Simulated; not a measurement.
# BaF6Pt, PBE: a self-consistent calculation at fixed positions

Program: an electronic-structure code (development build), plane waves with its own PAW datasets. The cell is a known structure type with other elements put in, then strained and with its atoms displaced. It was generated, and needn't be a real material.

## Input

Lengths are in Å, energies in eV and positions fractional. Keys for the starting density, mixing and convergence are left out.

```yaml
crystal:
  lattice:
    - [3.827218, 2.181332, 2.516339]
    - [-3.802237, 2.233886, 2.431134]
    - [0.058004, -4.409096, 2.468293]
  atoms:
    - { symbol: Ba, position: [0.502289, 0.474534, 0.509761] }
    - { symbol: F, position: [0.256123, 0.91102, 0.290209] }
    - { symbol: F, position: [0.293354, 0.238671, 0.898583] }
    - { symbol: F, position: [0.874837, 0.198499, 0.211195] }
    - { symbol: F, position: [0.7439, 0.086642, 0.746888] }
    - { symbol: F, position: [0.15689, 0.784618, 0.75123] }
    - { symbol: F, position: [0.72638, 0.742565, 0.115883] }
    - { symbol: Pt, position: [0.014335, 0.001248, 0.994515] }
kpoints:
  mp_grid: { grid: [4, 4, 4], shift: [0.0, 0.0, 0.0] }
magnetization:
  spin_polarized: false
scf:
  occupations: { method: fermi_dirac }
  lower_state_search: "off"
hamiltonian:
  pseudopotentials: { kind: paw }
  xc: pbe
basis:
  ecutwfc: 420
```

## Result

- Free energy: -23322.1780 eV per cell, -2915.2722 eV per atom (its zero depends on the PAW datasets)
- Energy extrapolated to zero smearing: -23322.1779 eV per cell
- Valence electrons: 70
- k-points at the start of the run: 36
- Spin: not polarised

Electrons near each atom are the smooth valence density's integral over a sphere (radii in Å: Ba 1.40, F 0.96, Pt 1.40). The spheres may overlap, only waves up to 11 Å⁻¹ are summed, and the values aren't ionic charges.

| Atom | Electrons |
|---|---|
| Ba 1 | 7.26 |
| F 2 | 6.70 |
| F 3 | 6.75 |
| F 4 | 7.02 |
| F 5 | 6.75 |
| F 6 | 6.85 |
| F 7 | 6.67 |
| Pt 8 | 18.77 |

Long-wave Fourier components of the smooth valence density, as its integral over the cell times exp(-iG·r), in electrons:

| h k l | d, Å | Re | Im |
|---|---|---|---|
| 1 0 0 | 4.967 | 13.0 | -1.86 |
| 0 0 1 | 4.932 | 18.0 | 0.81 |
| 0 1 0 | 4.905 | 22.8 | -0.73 |
| 0 1 -1 | 3.841 | 14.2 | -1.94 |
| 1 -1 0 | 3.814 | 15.4 | -2.23 |
| 1 0 -1 | 3.796 | 11.6 | 2.01 |
| 1 0 1 | 3.264 | 18.9 | 0.03 |
| 1 1 0 | 3.237 | 19.9 | -0.94 |
| 0 1 1 | 3.201 | 16.3 | -1.49 |
| 1 -1 1 | 3.054 | 16.9 | -0.60 |
| 1 1 -1 | 3.023 | 14.4 | -2.34 |
| 1 -1 -1 | 2.981 | 14.2 | 2.31 |
| 2 0 0 | 2.483 | -9.41 | -0.16 |
| 1 1 1 | 2.471 | -13.9 | 0.46 |

This state isn't known to be the ground state.
